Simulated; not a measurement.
# Pd2Sc, PBE: a self-consistent calculation at fixed positions

Program: an electronic-structure code (development build), plane waves with its own PAW datasets. The cell is a known structure type with other elements put in, then strained and with its atoms displaced. It was generated, and needn't be a real material.

## Input

Lengths are in Å, energies in eV and positions fractional. Keys for the starting density, mixing and convergence are left out.

```yaml
crystal:
  lattice:
    - [-0.049777, 3.79675, 0.024497]
    - [3.899408, -0.049777, -0.000465]
    - [1.925384, 1.843517, -4.820776]
  atoms:
    - { symbol: Pd, position: [0.733761, 0.336173, 0.527559] }
    - { symbol: Pd, position: [0.243978, 0.820917, 0.517554] }
    - { symbol: Sc, position: [0.915929, 0.977032, 0.00509] }
kpoints:
  mp_grid: { grid: [5, 5, 4], shift: [0.5, 0.5, 0.0] }
magnetization:
  spin_polarized: false
scf:
  occupations: { method: fermi_dirac, width: 0.1177 }
  lower_state_search: "off"
hamiltonian:
  pseudopotentials: { kind: paw }
  xc: pbe
basis:
  ecutwfc: 420
```

## Result

- Free energy: -16082.0740 eV per cell, -5360.6913 eV per atom (its zero depends on the PAW datasets)
- Energy extrapolated to zero smearing: -16082.0103 eV per cell
- Valence electrons: 47
- k-points at the start of the run: 51
- Spin: not polarised

Electrons near each atom are the smooth valence density's integral over a sphere (radii in Å: Pd 1.40, Sc 1.40). The spheres may overlap, only waves up to 11 Å⁻¹ are summed, and the values aren't ionic charges.

| Atom | Electrons |
|---|---|
| Pd 1 | 17.18 |
| Pd 2 | 17.18 |
| Sc 3 | 9.24 |

Long-wave Fourier components of the smooth valence density, as its integral over the cell times exp(-iG·r), in electrons:

| h k l | d, Å | Re | Im |
|---|---|---|---|
| 0 0 1 | 4.832 | -21.5 | 4.02 |
| 0 1 0 | 3.615 | 5.94 | 1.61 |
| 0 1 1 | 3.615 | 8.75 | -0.45 |
| 1 0 0 | 3.548 | 5.23 | 3.47 |
| 1 0 1 | 3.518 | 6.14 | 3.32 |
| 1 -1 0 | 2.755 | -12.8 | -9.30 |
| 1 1 1 | 2.685 | -13.1 | 14.8 |
| 0 1 -1 | 2.483 | 5.42 | 0.79 |
| 0 1 2 | 2.483 | 3.64 | 1.94 |
| 1 0 -1 | 2.472 | 5.58 | 2.99 |
| 1 0 2 | 2.441 | 5.12 | 2.17 |
| 0 0 2 | 2.416 | 23.0 | -5.56 |
| 1 -1 -1 | 2.403 | 18.9 | 14.2 |
| 1 -1 1 | 2.384 | 21.7 | 9.34 |

This state isn't known to be the ground state.
